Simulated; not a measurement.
# Sn3Rh3Er3, r2SCAN: a self-consistent calculation at fixed positions

Program: an electronic-structure code (development build), plane waves with its own PAW datasets. The cell is strained, with displaced atoms. It was generated, and needn't be a real material.

## Input

Lengths are in Å, energies in eV and positions fractional. Keys for the starting density, mixing and convergence are left out.

```yaml
crystal:
  lattice:
    - [7.715916, -0.002, -0.060199]
    - [-3.85969, 6.41011, 0.249225]
    - [-0.02974, 0.125004, 3.875911]
  atoms:
    - { symbol: Sn, position: [0.298503, 0.994651, 0.455305] }
    - { symbol: Sn, position: [0.741261, 0.722746, 0.539416] }
    - { symbol: Sn, position: [0.04231, 0.238555, 0.511896] }
    - { symbol: Rh, position: [0.662619, 0.314421, 0.528965] }
    - { symbol: Rh, position: [0.333662, 0.648561, 0.486023] }
    - { symbol: Er, position: [0.622579, 0.016289, 0.014296] }
    - { symbol: Er, position: [0.388093, 0.401883, 0.056384] }
    - { symbol: Er, position: [0.989259, 0.60217, 0.957462] }
    - { symbol: Rh, position: [0.023203, 0.025427, 0.108922] }
kpoints:
  mp_grid: { grid: [3, 3, 5], shift: [0.5, 0.5, 0.0] }
magnetization:
  spin_polarized: false
scf:
  occupations: { method: cold, width: 0.1332 }
hamiltonian:
  pseudopotentials: { kind: paw }
  xc: r2scan
basis:
  ecutwfc: 500
```

## Result

- Free energy: -73656.2735 eV per cell, -8184.0304 eV per atom (its zero depends on the PAW datasets)
- Energy extrapolated to zero smearing: -73656.2158 eV per cell
- Valence electrons: 159
- k-points at the start of the run: 23
- Spin: not polarised

Electrons near each atom are the smooth valence density's integral over a sphere (radii in Å: Sn 1.40, Rh 1.40, Er 1.40). The spheres may overlap, only waves up to 11 Å⁻¹ are summed, and the values aren't ionic charges.

| Atom | Electrons |
|---|---|
| Sn 1 | 12.47 |
| Sn 2 | 12.38 |
| Sn 3 | 12.68 |
| Rh 4 | 16.35 |
| Rh 5 | 16.33 |
| Er 6 | 20.04 |
| Er 7 | 20.13 |
| Er 8 | 19.97 |
| Rh 9 | 16.70 |

Long-wave Fourier components of the smooth valence density, as its integral over the cell times exp(-iG·r), in electrons:

| h k l | d, Å | Re | Im |
|---|---|---|---|
| 1 0 0 | 6.608 | -2.65 | -2.79 |
| 1 -1 0 | 6.607 | 1.72 | 1.46 |
| 0 1 0 | 6.399 | -1.33 | -5.57 |
| 0 0 1 | 3.869 | 4.04 | -9.44 |
| 2 -1 0 | 3.858 | 15.2 | -20.4 |
| 1 1 0 | 3.733 | 2.84 | 16.0 |
| 1 -2 0 | 3.733 | -2.65 | 15.5 |
| 0 1 1 | 3.413 | -1.25 | -12.1 |
| 1 -1 -1 | 3.410 | -1.33 | 13.2 |
| 1 0 1 | 3.370 | -2.92 | 5.66 |
| 1 0 -1 | 3.309 | 18.9 | 0.67 |
| 2 0 0 | 3.304 | 9.89 | -2.14 |
| 2 -2 0 | 3.303 | 15.7 | 14.9 |
| 1 -1 1 | 3.272 | 6.78 | -11.7 |

This state isn't known to be the ground state.
